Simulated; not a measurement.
# O8H4P2Cs2, a composed functional: a self-consistent calculation at fixed positions

Program: an electronic-structure code (development build), plane waves with its own PAW datasets. The cell is strained, with displaced atoms. It was generated, and needn't be a real material.

## Input

Lengths are in Å, energies in eV and positions fractional. Keys for the starting density, mixing and convergence are left out.

```yaml
crystal:
  lattice:
    - [7.848592, 0.000534, 0.00045]
    - [0.000431, 6.332884, 0.000601]
    - [-1.474005, 0.000337, 4.609754]
  atoms:
    - { symbol: O, position: [0.325044, 0.747748, 0.853602] }
    - { symbol: O, position: [0.673019, 0.245154, 0.160573] }
    - { symbol: H, position: [0.343202, 0.763075, 0.209792] }
    - { symbol: H, position: [0.650629, 0.254091, 0.820803] }
    - { symbol: P, position: [0.225356, 0.761451, 0.518506] }
    - { symbol: P, position: [0.764177, 0.263186, 0.480601] }
    - { symbol: O, position: [0.391913, 0.752305, 0.400064] }
    - { symbol: O, position: [0.612678, 0.25649, 0.609432] }
    - { symbol: H, position: [0.994, 0.496888, 0.515793] }
    - { symbol: H, position: [0.008142, 0.996084, 0.495522] }
    - { symbol: O, position: [0.1314, 0.547341, 0.421072] }
    - { symbol: O, position: [0.864399, 0.054699, 0.590761] }
    - { symbol: O, position: [0.8797, 0.440199, 0.58096] }
    - { symbol: O, position: [0.118894, 0.936167, 0.418987] }
    - { symbol: Cs, position: [0.258697, 0.245084, 0.027491] }
    - { symbol: Cs, position: [0.726898, 0.742833, 0.969527] }
kpoints:
  mp_grid: { grid: [3, 3, 4], shift: [0.0, 0.0, 0.5] }
magnetization:
  spin_polarized: false
scf:
  occupations: { method: gaussian, width: 0.2536 }
  lower_state_search: "off"
hamiltonian:
  pseudopotentials: { kind: paw }
  xc: { exchange: r2scan, correlation: pbesol }
basis:
  ecutwfc: 500
```

## Result

- Free energy: -17547.5005 eV per cell, -1096.7188 eV per atom (its zero depends on the PAW datasets)
- Energy extrapolated to zero smearing: -17547.5005 eV per cell
- Valence electrons: 80
- k-points at the start of the run: 18
- Spin: not polarised

Electrons near each atom are the smooth valence density's integral over a sphere (radii in Å: O 0.95, H 0.66, P 1.39, Cs 1.40). The spheres may overlap, only waves up to 11 Å⁻¹ are summed, and the values aren't ionic charges.

| Atom | Electrons |
|---|---|
| O 1 | 5.89 |
| O 2 | 5.98 |
| H 3 | 1.32 |
| H 4 | 1.04 |
| P 5 | 10.30 |
| P 6 | 10.78 |
| O 7 | 6.16 |
| O 8 | 6.16 |
| H 9 | 0.85 |
| H 10 | 0.79 |
| O 11 | 5.96 |
| O 12 | 5.96 |
| O 13 | 6.17 |
| O 14 | 6.22 |
| Cs 15 | 6.70 |
| Cs 16 | 6.70 |

Long-wave Fourier components of the smooth valence density, as its integral over the cell times exp(-iG·r), in electrons:

| h k l | d, Å | Re | Im |
|---|---|---|---|
| 1 0 0 | 7.476 | 2.13 | 0.18 |
| 0 1 0 | 6.333 | -0.30 | -0.09 |
| 1 1 0 | 4.833 | 18.0 | -0.40 |
| 1 -1 0 | 4.832 | -18.2 | 0.37 |
| 0 0 1 | 4.610 | -17.0 | 0.44 |
| 1 0 -1 | 4.599 | -6.53 | -0.52 |
| 2 0 0 | 3.738 | -16.4 | -1.15 |
| 0 1 1 | 3.727 | 0.68 | -0.03 |
| 0 1 -1 | 3.727 | 0.13 | 0.25 |
| 1 -1 -1 | 3.721 | 18.0 | -0.11 |
| 1 1 -1 | 3.721 | -17.4 | -0.99 |
| 1 0 1 | 3.479 | -16.5 | -0.09 |
| 2 0 -1 | 3.465 | -0.04 | 0.02 |
| 2 1 0 | 3.219 | -9.57 | 0.74 |

This state isn't known to be the ground state.
